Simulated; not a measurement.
# ClCdTe3, r2SCAN: a self-consistent calculation at fixed positions

Program: an electronic-structure code (development build), plane waves with its own PAW datasets. The cell is a known structure type with other elements put in, then strained and with its atoms displaced. It was generated, and needn't be a real material.

## Input

Lengths are in Å, energies in eV and positions fractional. Keys for the starting density, mixing and convergence are left out.

```yaml
crystal:
  lattice:
    - [3.654367, 6.387705, -0.021047]
    - [-3.713543, 6.42187, 0.044189]
    - [-0.065782, 0.013473, 7.503887]
  atoms:
    - { symbol: Cl, position: [0.315147, 0.327703, 0.51742] }
    - { symbol: Cd, position: [0.990061, 0.996224, 0.340403] }
    - { symbol: Te, position: [0.981937, 0.640063, 0.218785] }
    - { symbol: Te, position: [0.334413, 0.993374, 0.249163] }
    - { symbol: Te, position: [0.663958, 0.340136, 0.234891] }
kpoints:
  mp_grid: { grid: [3, 3, 3], shift: [0.0, 0.0, 0.5] }
magnetization:
  spin_polarized: false
scf:
  occupations: { method: fermi_dirac }
  lower_state_search: "off"
hamiltonian:
  pseudopotentials: { kind: paw }
  xc: r2scan
basis:
  ecutwfc: 500
```

## Result

- Free energy: -30332.7961 eV per cell, -6066.5592 eV per atom (its zero depends on the PAW datasets)
- Energy extrapolated to zero smearing: -30332.6382 eV per cell
- Valence electrons: 75
- k-points at the start of the run: 14
- Spin: not polarised

Electrons near each atom are the smooth valence density's integral over a sphere (radii in Å: Cl 1.28, Cd 1.40, Te 1.40). The spheres may overlap, only waves up to 11 Å⁻¹ are summed, and the values aren't ionic charges.

| Atom | Electrons |
|---|---|
| Cl 1 | 6.01 |
| Cd 2 | 18.80 |
| Te 3 | 13.83 |
| Te 4 | 13.89 |
| Te 5 | 13.91 |

Long-wave Fourier components of the smooth valence density, as its integral over the cell times exp(-iG·r), in electrons:

| h k l | d, Å | Re | Im |
|---|---|---|---|
| 0 0 1 | 7.503 | -12.0 | -57.7 |
| 0 1 0 | 6.412 | 12.6 | -5.43 |
| 1 1 0 | 6.405 | 11.4 | 3.28 |
| 1 0 0 | 6.361 | 15.1 | -2.91 |
| 0 1 1 | 4.916 | -8.26 | -7.17 |
| 1 0 -1 | 4.884 | -7.81 | 19.5 |
| 1 1 1 | 4.880 | -8.38 | -15.6 |
| 1 1 -1 | 4.863 | -4.05 | 9.03 |
| 0 1 -1 | 4.834 | -8.95 | 17.8 |
| 1 0 1 | 4.820 | -2.22 | -8.34 |
| 0 0 2 | 3.752 | -34.0 | 6.57 |
| 1 2 0 | 3.709 | 7.68 | -27.5 |
| 1 -1 0 | 3.683 | 2.69 | -27.1 |
| 2 1 0 | 3.679 | -0.61 | 28.8 |

This state isn't known to be the ground state.
